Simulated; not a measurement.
# Li2Mn4O8, PBE +U: a self-consistent calculation at fixed positions

Program: an electronic-structure code (development build), plane waves with its own PAW datasets. The cell is a known structure type with other elements put in, at an estimated volume. It was generated, and needn't be a real material.

## Input

Lengths are in Å, energies in eV and positions fractional. Keys for the starting density, mixing and convergence are left out.

```yaml
crystal:
  lattice:
    - [0.0, 4.11109762, 4.11109762]
    - [4.11109762, 0.0, 4.11109762]
    - [4.11109762, 4.11109762, 0.0]
  atoms:
    - { symbol: Li, position: [0.0, 0.0, 0.0] }
    - { symbol: Li, position: [0.25, 0.25, 0.25] }
    - { symbol: Mn, position: [0.625, 0.625, 0.625], spin: 4.5 }
    - { symbol: Mn, position: [0.125, 0.625, 0.625], spin: 4.5 }
    - { symbol: Mn, position: [0.625, 0.625, 0.125], spin: -4.5 }
    - { symbol: Mn, position: [0.625, 0.125, 0.625], spin: -4.5 }
    - { symbol: O, position: [0.388, 0.388, 0.388] }
    - { symbol: O, position: [0.414, 0.862, 0.862] }
    - { symbol: O, position: [0.388, 0.388, 0.836] }
    - { symbol: O, position: [0.862, 0.414, 0.862] }
    - { symbol: O, position: [0.836, 0.388, 0.388] }
    - { symbol: O, position: [0.862, 0.862, 0.862] }
    - { symbol: O, position: [0.388, 0.836, 0.388] }
    - { symbol: O, position: [0.862, 0.862, 0.414] }
kpoints:
  mp_grid: { grid: [4, 4, 4], shift: [0.0, 0.0, 0.0] }
magnetization:
  spin_polarized: true
scf:
  occupations: { method: cold, width: 0.0147 }
hamiltonian:
  pseudopotentials: { kind: paw }
  xc: pbe
  hubbard:
    projectors: all-electron-ortho-atomic
    sites: [{ species: Mn, l: d, u_eff: 2.34 }]
total_charge: -1
basis:
  ecutwfc: 420
```

## Result

- Free energy: -20534.0923 eV per cell, -1466.7209 eV per atom (its zero depends on the PAW datasets)
- Energy extrapolated to zero smearing: -20534.0925 eV per cell
- Valence electrons: 115
- k-points at the start of the run: 18
- Spin: collinear
- Total spin moment of the cell: about 0.0 μB

Electrons near each atom are the smooth valence density's integral over a sphere (radii in Å: Li 1.40, Mn 1.40, O 0.95). The spheres may overlap, only waves up to 11 Å⁻¹ are summed, and the values aren't ionic charges. The spin moments are the program's own, from other spheres that don't overlap.

| Atom | Electrons | Spin moment, μB |
|---|---|---|
| Li 1 | 3.62 | 0.00 |
| Li 2 | 3.62 | 0.00 |
| Mn 3 | 15.50 | 3.08 |
| Mn 4 | 15.50 | 3.08 |
| Mn 5 | 15.50 | -3.08 |
| Mn 6 | 15.50 | -3.08 |
| O 7 | 5.77 | -0.04 |
| O 8 | 5.77 | -0.04 |
| O 9 | 5.77 | 0.04 |
| O 10 | 5.77 | 0.04 |
| O 11 | 5.77 | -0.04 |
| O 12 | 5.77 | -0.04 |
| O 13 | 5.77 | 0.04 |
| O 14 | 5.77 | 0.04 |

Long-wave Fourier components of the smooth valence density, as its integral over the cell times exp(-iG·r), in electrons:

| h k l | d, Å | Re | Im |
|---|---|---|---|
| 0 0 1 | 4.747 | -19.1 | 19.1 |
| 0 1 0 | 4.747 | -19.1 | 19.1 |
| 1 0 0 | 4.747 | -19.1 | 19.1 |
| 1 1 1 | 4.747 | -19.1 | -19.1 |
| 0 1 -1 | 2.907 | 4.69 | 0.00 |
| 1 0 -1 | 2.907 | 4.66 | 0.00 |
| 1 1 2 | 2.907 | 4.66 | 0.00 |
| 1 2 1 | 2.907 | 4.66 | 0.00 |
| 1 -1 0 | 2.907 | 4.66 | 0.00 |
| 2 1 1 | 2.907 | 4.69 | 0.00 |
| 0 1 2 | 2.479 | 13.6 | 13.6 |
| 0 2 1 | 2.479 | 13.6 | 13.6 |
| 1 0 2 | 2.479 | 13.6 | 13.6 |
| 1 1 -1 | 2.479 | 13.6 | -13.6 |

This state isn't known to be the ground state.
